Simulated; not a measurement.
# Nd4Se10, PBE: a self-consistent calculation at fixed positions

Program: an electronic-structure code (development build), plane waves with its own PAW datasets. The cell is a slab in vacuum. It was generated, and needn't be a real material.

## Input

Lengths are in Å, energies in eV and positions fractional. Keys for the starting density, mixing and convergence are left out.

```yaml
crystal:
  lattice:
    - [3.94761, 0.0, 0.0]
    - [-0.193589, -20.286344, 0.0]
    - [0.0, 0.0, 16.388683]
  atoms:
    - { symbol: Nd, position: [0.770495, 0.811458, 0.162339] }
    - { symbol: Nd, position: [0.28508, 0.205313, 0.116989] }
    - { symbol: Se, position: [0.787659, 0.500987, 0.075127] }
    - { symbol: Se, position: [0.253512, 0.510015, 0.190841] }
    - { symbol: Nd, position: [0.807024, 0.389619, 0.210989] }
    - { symbol: Nd, position: [0.241201, 0.627172, 0.068348] }
    - { symbol: Se, position: [0.763008, 0.263062, 0.226707] }
    - { symbol: Se, position: [0.245874, 0.766851, 0.05293] }
    - { symbol: Se, position: [0.729862, 0.925663, 0.038727] }
    - { symbol: Se, position: [0.255429, 0.111769, 0.239853] }
    - { symbol: Se, position: [0.720203, 0.089887, 0.132687] }
    - { symbol: Se, position: [0.298704, 0.936703, 0.149642] }
    - { symbol: Se, position: [0.777222, 0.661654, 0.175155] }
    - { symbol: Se, position: [0.220485, 0.354623, 0.100737] }
kpoints:
  mp_grid: { grid: [5, 1, 1], shift: [0.0, 0.5, 0.0] }
magnetization:
  spin_polarized: false
scf:
  occupations: { method: fermi_dirac }
  lower_state_search: "off"
hamiltonian:
  pseudopotentials: { kind: paw }
  xc: pbe
basis:
  ecutwfc: 420
```

## Result

- Free energy: -84018.3245 eV per cell, -6001.3089 eV per atom (its zero depends on the PAW datasets)
- Energy extrapolated to zero smearing: -84017.0737 eV per cell
- Valence electrons: 216
- k-points at the start of the run: 3
- Spin: not polarised

Electrons near each atom are the smooth valence density's integral over a sphere (radii in Å: Nd 1.40, Se 1.40). The spheres may overlap, only waves up to 11 Å⁻¹ are summed, and the values aren't ionic charges.

| Atom | Electrons |
|---|---|
| Nd 1 | 11.54 |
| Nd 2 | 11.57 |
| Se 3 | 14.83 |
| Se 4 | 14.87 |
| Nd 5 | 11.71 |
| Nd 6 | 11.60 |
| Se 7 | 15.11 |
| Se 8 | 15.06 |
| Se 9 | 14.78 |
| Se 10 | 14.84 |
| Se 11 | 14.84 |
| Se 12 | 14.81 |
| Se 13 | 15.09 |
| Se 14 | 15.08 |

Long-wave Fourier components of the smooth valence density, as its integral over the cell times exp(-iG·r), in electrons:

| h k l | d, Å | Re | Im |
|---|---|---|---|
| 0 1 0 | 20.286 | -6.19 | -2.88 |
| 0 0 1 | 16.389 | 126 | -149 |
| 0 1 1 | 12.748 | -20.5 | 22.5 |
| 0 1 -1 | 12.748 | 13.4 | 10.9 |
| 0 2 0 | 10.143 | 0.69 | 0.94 |
| 0 2 1 | 8.625 | -1.99 | 9.64 |
| 0 2 -1 | 8.625 | 9.83 | 6.34 |
| 0 0 2 | 8.194 | -24.1 | -140 |
| 0 1 2 | 7.598 | 8.11 | 42.1 |
| 0 1 -2 | 7.598 | -2.81 | 28.4 |
| 0 3 0 | 6.762 | -8.18 | 0.65 |
| 0 2 2 | 6.374 | 7.82 | 11.1 |
| 0 2 -2 | 6.374 | 3.14 | 18.6 |
| 0 3 1 | 6.251 | -7.04 | 11.1 |

This state isn't known to be the ground state.
